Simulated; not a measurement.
# Ba3CoTa2O9, r2SCAN: a self-consistent calculation at fixed positions

Program: an electronic-structure code (development build), plane waves with its own PAW datasets. The cell is a known structure type with other elements put in, at an estimated volume. It was generated, and needn't be a real material.

## Input

Lengths are in Å, energies in eV and positions fractional. Keys for the starting density, mixing and convergence are left out.

```yaml
crystal:
  lattice:
    - [5.71060783, 0.0, 0.0]
    - [-2.85529896, 4.94553275, 0.0]
    - [0.0, 0.0, 7.02006833]
  atoms:
    - { symbol: Ba, position: [0.33333, 0.66667, 0.6635] }
    - { symbol: Ba, position: [0.66667, 0.33333, 0.3365] }
    - { symbol: Ba, position: [0.0, 0.0, 0.0] }
    - { symbol: Co, position: [0.0, 0.0, 0.5] }
    - { symbol: Ta, position: [0.33333, 0.66667, 0.1774] }
    - { symbol: Ta, position: [0.66667, 0.33333, 0.8226] }
    - { symbol: O, position: [0.5, 0.0, 0.0] }
    - { symbol: O, position: [0.0, 0.5, 0.0] }
    - { symbol: O, position: [0.5, 0.5, 0.0] }
    - { symbol: O, position: [0.16954, 0.3391, 0.3257] }
    - { symbol: O, position: [0.6609, 0.83044, 0.3257] }
    - { symbol: O, position: [0.16956, 0.83046, 0.3257] }
    - { symbol: O, position: [0.3391, 0.16954, 0.6743] }
    - { symbol: O, position: [0.83044, 0.6609, 0.6743] }
    - { symbol: O, position: [0.83046, 0.16956, 0.6743] }
kpoints:
  mp_grid: { grid: [4, 4, 3], shift: [0.0, 0.0, 0.5] }
magnetization:
  spin_polarized: false
scf:
  occupations: { method: cold, width: 0.1166 }
  lower_state_search: "off"
hamiltonian:
  pseudopotentials: { kind: paw }
  xc: r2scan
basis:
  ecutwfc: 500
```

## Result

- Free energy: -48051.5092 eV per cell, -3203.4339 eV per atom (its zero depends on the PAW datasets)
- Energy extrapolated to zero smearing: -48051.4974 eV per cell
- Valence electrons: 127
- k-points at the start of the run: 9
- Spin: not polarised

Electrons near each atom are the smooth valence density's integral over a sphere (radii in Å: Ba 1.40, Co 1.39, Ta 1.40, O 0.95). The spheres may overlap, only waves up to 11 Å⁻¹ are summed, and the values aren't ionic charges.

| Atom | Electrons |
|---|---|
| Ba 1 | 7.41 |
| Ba 2 | 7.41 |
| Ba 3 | 7.43 |
| Co 4 | 16.67 |
| Ta 5 | 11.97 |
| Ta 6 | 11.97 |
| O 7 | 5.80 |
| O 8 | 5.80 |
| O 9 | 5.80 |
| O 10 | 5.78 |
| O 11 | 5.78 |
| O 12 | 5.78 |
| O 13 | 5.78 |
| O 14 | 5.78 |
| O 15 | 5.78 |

Long-wave Fourier components of the smooth valence density, as its integral over the cell times exp(-iG·r), in electrons:

| h k l | d, Å | Re | Im |
|---|---|---|---|
| 0 0 1 | 7.020 | -4.94 | 0.00 |
| 0 1 0 | 4.946 | 4.64 | 0.00 |
| 1 -1 0 | 4.946 | 4.64 | 0.00 |
| 1 0 0 | 4.946 | 4.64 | 0.00 |
| 0 1 1 | 4.043 | -3.39 | 0.00 |
| 0 1 -1 | 4.043 | -30.7 | 0.00 |
| 1 0 1 | 4.043 | -30.7 | 0.00 |
| 1 0 -1 | 4.043 | -3.39 | 0.00 |
| 1 -1 1 | 4.043 | -3.39 | 0.00 |
| 1 -1 -1 | 4.043 | -30.7 | 0.00 |
| 0 0 2 | 3.510 | 2.03 | 0.00 |
| 0 1 2 | 2.862 | 20.5 | 0.00 |
| 0 1 -2 | 2.862 | 7.28 | 0.00 |
| 1 0 2 | 2.862 | 7.28 | 0.00 |

This state isn't known to be the ground state.
